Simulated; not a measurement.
# La2Se4V2O2, r2SCAN: a self-consistent calculation at fixed positions

Program: an electronic-structure code (development build), plane waves with its own PAW datasets. The cell is strained, with displaced atoms. It was generated, and needn't be a real material.

## Input

Lengths are in Å, energies in eV and positions fractional. Keys for the starting density, mixing and convergence are left out.

```yaml
crystal:
  lattice:
    - [-0.018196, 3.930837, 0.002883]
    - [6.067582, -1.992841, 0.032488]
    - [-0.019674, -0.006392, -8.636886]
  atoms:
    - { symbol: La, position: [0.255878, 0.422753, 0.76081] }
    - { symbol: La, position: [0.738273, 0.538918, 0.175694] }
    - { symbol: Se, position: [0.98271, 0.937885, 0.75873] }
    - { symbol: Se, position: [0.010983, 0.062336, 0.200579] }
    - { symbol: Se, position: [0.702256, 0.293733, 0.513561] }
    - { symbol: Se, position: [0.380825, 0.714347, 0.452098] }
    - { symbol: V, position: [0.492984, 0.988266, 0.006566] }
    - { symbol: V, position: [0.990277, 0.987206, 0.501319] }
    - { symbol: O, position: [0.650689, 0.323671, 0.952971] }
    - { symbol: O, position: [0.286983, 0.643371, 0.061158] }
kpoints:
  mp_grid: { grid: [5, 3, 2], shift: [0.5, 0.5, 0.5] }
magnetization:
  spin_polarized: false
scf:
  occupations: { method: fermi_dirac, width: 0.0242 }
  lower_state_search: "off"
hamiltonian:
  pseudopotentials: { kind: paw }
  xc: r2scan
basis:
  ecutwfc: 500
```

## Result

- Free energy: -41426.0551 eV per cell, -4142.6055 eV per atom (its zero depends on the PAW datasets)
- Energy extrapolated to zero smearing: -41426.0469 eV per cell
- Valence electrons: 124
- k-points at the start of the run: 15
- Spin: not polarised

Electrons near each atom are the smooth valence density's integral over a sphere (radii in Å: La 1.40, Se 1.40, V 1.40, O 0.95). The spheres may overlap, only waves up to 11 Å⁻¹ are summed, and the values aren't ionic charges.

| Atom | Electrons |
|---|---|
| La 1 | 8.12 |
| La 2 | 8.27 |
| Se 3 | 15.22 |
| Se 4 | 15.12 |
| Se 5 | 15.14 |
| Se 6 | 15.13 |
| V 7 | 11.87 |
| V 8 | 12.17 |
| O 9 | 5.68 |
| O 10 | 5.70 |

Long-wave Fourier components of the smooth valence density, as its integral over the cell times exp(-iG·r), in electrons:

| h k l | d, Å | Re | Im |
|---|---|---|---|
| 0 0 1 | 8.637 | -8.34 | -2.46 |
| 0 1 0 | 6.058 | 21.0 | -0.58 |
| 0 1 -1 | 4.978 | -0.86 | -2.54 |
| 0 1 1 | 4.941 | 5.02 | 0.16 |
| 0 0 2 | 4.318 | 18.5 | -7.17 |
| 1 -1 0 | 3.749 | 6.00 | 3.61 |
| 1 0 0 | 3.729 | 7.17 | 3.25 |
| 0 1 -2 | 3.530 | 1.20 | 2.44 |
| 0 1 2 | 3.503 | -9.37 | -3.35 |
| 1 -1 1 | 3.440 | 2.24 | -0.85 |
| 1 -1 -1 | 3.438 | -7.26 | -7.98 |
| 1 0 -1 | 3.428 | -6.78 | -6.46 |
| 1 0 1 | 3.419 | -5.01 | -0.48 |
| 0 2 0 | 3.029 | 14.8 | 4.17 |

This state isn't known to be the ground state.
